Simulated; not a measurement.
# ReO6Ba2Ca, PBE with spin-orbit coupling: a self-consistent calculation at fixed positions

Program: an electronic-structure code (development build), plane waves with its own PAW datasets. The cell matches entry 1529017 of the Crystallography Open Database, at 0.971 times its volume per atom.

## Input

Lengths are in Å, energies in eV and positions fractional. Keys for the starting density, mixing and convergence are left out.

```yaml
crystal:
  lattice:
    - [0.0, 4.143963, 4.143963]
    - [4.143963, 0.0, 4.143963]
    - [4.143963, 4.143963, 0.0]
  atoms:
    - { symbol: Re, position: [0.0, 0.0, 0.0] }
    - { symbol: O, position: [0.767, 0.233, 0.233] }
    - { symbol: O, position: [0.233, 0.767, 0.233] }
    - { symbol: O, position: [0.233, 0.767, 0.767] }
    - { symbol: O, position: [0.767, 0.233, 0.767] }
    - { symbol: O, position: [0.233, 0.233, 0.767] }
    - { symbol: O, position: [0.767, 0.767, 0.233] }
    - { symbol: Ba, position: [0.25, 0.25, 0.25] }
    - { symbol: Ba, position: [0.75, 0.75, 0.75] }
    - { symbol: Ca, position: [0.5, 0.5, 0.5] }
kpoints:
  mp_grid: { grid: [4, 4, 4], shift: [0.0, 0.0, 0.0] }
magnetization:
  noncollinear: true
  spin_orbit: true
scf:
  occupations: { method: fermi_dirac }
hamiltonian:
  pseudopotentials: { kind: paw_fr }
  xc: pbe
basis:
  ecutwfc: 420
```

## Result

- Free energy: -28035.5008 eV per cell, -2803.5501 eV per atom (its zero depends on the PAW datasets)
- Energy extrapolated to zero smearing: -28035.4316 eV per cell
- Valence electrons: 81
- k-points at the start of the run: 8
- Spin: spinor wavefunctions, with every site's spin moment under 0.01 μB

Electrons near each atom are the smooth valence density's integral over a sphere (radii in Å: Re 1.40, O 0.95, Ba 1.40, Ca 1.40). The spheres may overlap, only waves up to 11 Å⁻¹ are summed, and the values aren't ionic charges.

| Atom | Electrons |
|---|---|
| Re 1 | 14.61 |
| O 2 | 5.72 |
| O 3 | 5.72 |
| O 4 | 5.72 |
| O 5 | 5.72 |
| O 6 | 5.72 |
| O 7 | 5.72 |
| Ba 8 | 7.37 |
| Ba 9 | 7.37 |
| Ca 10 | 8.99 |

Long-wave Fourier components of the smooth valence density, as the integral over the cell of the density times exp(-iG·r), in electrons:

| h k l | d, Å | Re | Im |
|---|---|---|---|
| 0 0 1 | 4.785 | 7.10 | 0.00 |
| 0 1 0 | 4.785 | 7.10 | 0.00 |
| 1 0 0 | 4.785 | 7.10 | 0.00 |
| 1 1 1 | 4.785 | 7.10 | 0.00 |
| 0 1 1 | 4.144 | 17.4 | 0.00 |
| 1 0 1 | 4.144 | 17.4 | 0.00 |
| 1 1 0 | 4.144 | 17.4 | 0.00 |
| 1 2 1 | 2.930 | 11.4 | 0.00 |
| 2 1 1 | 2.930 | 11.4 | 0.00 |
| 0 1 -1 | 2.930 | 11.4 | 0.00 |
| 1 0 -1 | 2.930 | 11.4 | 0.00 |
| 1 1 2 | 2.930 | 11.4 | 0.00 |
| 1 -1 0 | 2.930 | 11.4 | 0.00 |
| 0 1 2 | 2.499 | 0.84 | 0.00 |

This state isn't known to be the ground state.
